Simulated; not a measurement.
# Au2Rb2I6, r2SCAN: a self-consistent calculation at fixed positions

Program: an electronic-structure code (development build), plane waves with its own PAW datasets. The cell is a known structure type with other elements put in, at an estimated volume, with no exact symmetry. It was generated, and needn't be a real material.

## Input

Lengths are in Å, energies in eV and positions fractional. Keys for the starting density, mixing and convergence are left out.

```yaml
crystal:
  lattice:
    - [3.52568068, 3.67998753, 5.6630307]
    - [3.46229934, -3.86299779, 5.8222202]
    - [8.95848662, 0.06971848, 0.04742652]
  atoms:
    - { symbol: Au, position: [0.003658, 0.000707, 0.990917] }
    - { symbol: Au, position: [0.483738, 0.512179, 0.510103] }
    - { symbol: Rb, position: [0.734748, 0.729598, 0.764787] }
    - { symbol: Rb, position: [0.253172, 0.267693, 0.258732] }
    - { symbol: I, position: [0.272821, 0.797298, 0.196131] }
    - { symbol: I, position: [0.229482, 0.717702, 0.793251] }
    - { symbol: I, position: [0.707658, 0.186975, 0.827224] }
    - { symbol: I, position: [0.792003, 0.278866, 0.188485] }
    - { symbol: I, position: [0.717585, 0.720979, 0.356412] }
    - { symbol: I, position: [0.303696, 0.267161, 0.648311] }
kpoints:
  mp_grid: { grid: [3, 3, 3], shift: [0.0, 0.0, 0.0] }
magnetization:
  spin_polarized: false
scf:
  occupations: { method: fermi_dirac }
  lower_state_search: "off"
hamiltonian:
  pseudopotentials: { kind: paw }
  xc: r2scan
basis:
  ecutwfc: 500
```

## Result

- Free energy: -78058.5092 eV per cell, -7805.8509 eV per atom (its zero depends on the PAW datasets)
- Energy extrapolated to zero smearing: -78058.4994 eV per cell
- Valence electrons: 158
- k-points at the start of the run: 14
- Spin: not polarised

Electrons near each atom are the smooth valence density's integral over a sphere (radii in Å: Au 1.40, Rb 1.40, I 1.40). The spheres may overlap, only waves up to 11 Å⁻¹ are summed, and the values aren't ionic charges.

| Atom | Electrons |
|---|---|
| Au 1 | 17.79 |
| Au 2 | 17.97 |
| Rb 3 | 7.44 |
| Rb 4 | 7.44 |
| I 5 | 15.07 |
| I 6 | 15.09 |
| I 7 | 15.09 |
| I 8 | 15.08 |
| I 9 | 15.17 |
| I 10 | 15.20 |

Long-wave Fourier components of the smooth valence density, as the integral over the cell of the density times exp(-iG·r), in electrons:

| h k l | d, Å | Re | Im |
|---|---|---|---|
| 0 0 1 | 7.625 | 3.82 | 2.00 |
| 1 1 1 | 6.496 | 3.42 | 0.59 |
| 0 1 0 | 6.419 | -1.60 | 1.47 |
| 1 0 0 | 6.176 | -8.93 | -2.31 |
| 1 0 1 | 5.760 | 46.2 | -0.45 |
| 1 1 0 | 5.720 | 43.9 | 1.32 |
| 0 1 1 | 5.709 | 44.4 | -2.61 |
| 1 1 2 | 4.418 | 7.48 | -2.95 |
| 0 1 -1 | 4.374 | 27.0 | -4.45 |
| 1 0 -1 | 4.200 | 23.7 | 8.83 |
| 1 2 1 | 3.899 | 11.7 | 0.33 |
| 1 0 2 | 3.822 | -23.9 | 5.33 |
| 0 0 2 | 3.812 | -24.3 | 1.77 |
| 2 1 1 | 3.803 | 14.6 | -0.01 |

This state isn't known to be the ground state.
